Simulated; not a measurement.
# Cm2O4, r2SCAN: a self-consistent calculation at fixed positions

Program: an electronic-structure code (development build), plane waves with its own PAW datasets. The cell is strained, with displaced atoms. It was generated, and needn't be a real material. It carries a charge of +1 e.

## Input

Lengths are in Å, energies in eV and positions fractional. Keys for the starting density, mixing and convergence are left out.

```yaml
crystal:
  lattice:
    - [-2.751912, -0.0034, 2.765373]
    - [2.742911, -0.007162, 2.756371]
    - [-0.003762, 5.522321, -0.010562]
  atoms:
    - { symbol: Cm, position: [0.993517, 0.982617, 0.03834] }
    - { symbol: Cm, position: [0.49109, 0.520141, 0.535021] }
    - { symbol: O, position: [0.016661, 0.517714, 0.231597] }
    - { symbol: O, position: [0.553212, 0.987857, 0.717771] }
    - { symbol: O, position: [0.963893, 0.469343, 0.812052] }
    - { symbol: O, position: [0.479676, 0.985039, 0.265233] }
kpoints:
  mp_grid: { grid: [5, 5, 3], shift: [0.5, 0.5, 0.5] }
magnetization:
  spin_polarized: false
scf:
  occupations: { method: fermi_dirac }
  lower_state_search: standard
hamiltonian:
  pseudopotentials: { kind: paw }
  xc: r2scan
total_charge: 1
basis:
  ecutwfc: 500
```

## Result

- Free energy: -34682.0187 eV per cell, -5780.3365 eV per atom (its zero depends on the PAW datasets)
- Energy extrapolated to zero smearing: -34681.8865 eV per cell
- Valence electrons: 59
- k-points at the start of the run: 38
- Spin: not polarised

Electrons near each atom are the smooth valence density's integral over a sphere (radii in Å: Cm 1.40, O 0.95). The spheres may overlap, only waves up to 11 Å⁻¹ are summed, and the values aren't ionic charges.

| Atom | Electrons |
|---|---|
| Cm 1 | 15.33 |
| Cm 2 | 15.23 |
| O 3 | 5.62 |
| O 4 | 5.63 |
| O 5 | 5.58 |
| O 6 | 5.60 |

Long-wave Fourier components of the smooth valence density, as the integral over the cell of the density times exp(-iG·r), in electrons:

| h k l | d, Å | Re | Im |
|---|---|---|---|
| 0 0 1 | 5.522 | 1.06 | -0.77 |
| 1 0 0 | 3.901 | 0.15 | 1.47 |
| 0 1 0 | 3.889 | 0.12 | 3.25 |
| 1 0 -1 | 3.189 | 26.5 | 5.72 |
| 0 1 -1 | 3.185 | 14.3 | 3.69 |
| 1 0 1 | 3.184 | 19.8 | -3.63 |
| 0 1 1 | 3.174 | 17.1 | -4.83 |
| 0 0 2 | 2.761 | 0.22 | -6.60 |
| 1 1 0 | 2.761 | 0.91 | 0.00 |
| 1 -1 0 | 2.747 | 0.50 | 2.36 |
| 1 1 -1 | 2.473 | -1.62 | 0.57 |
| 1 1 1 | 2.466 | 0.10 | 1.41 |
| 1 -1 1 | 2.461 | -2.72 | -1.72 |
| 1 -1 -1 | 2.458 | 1.21 | -2.68 |

This state isn't known to be the ground state. Spin polarisation was switched off, and a magnetic state may lie much lower.
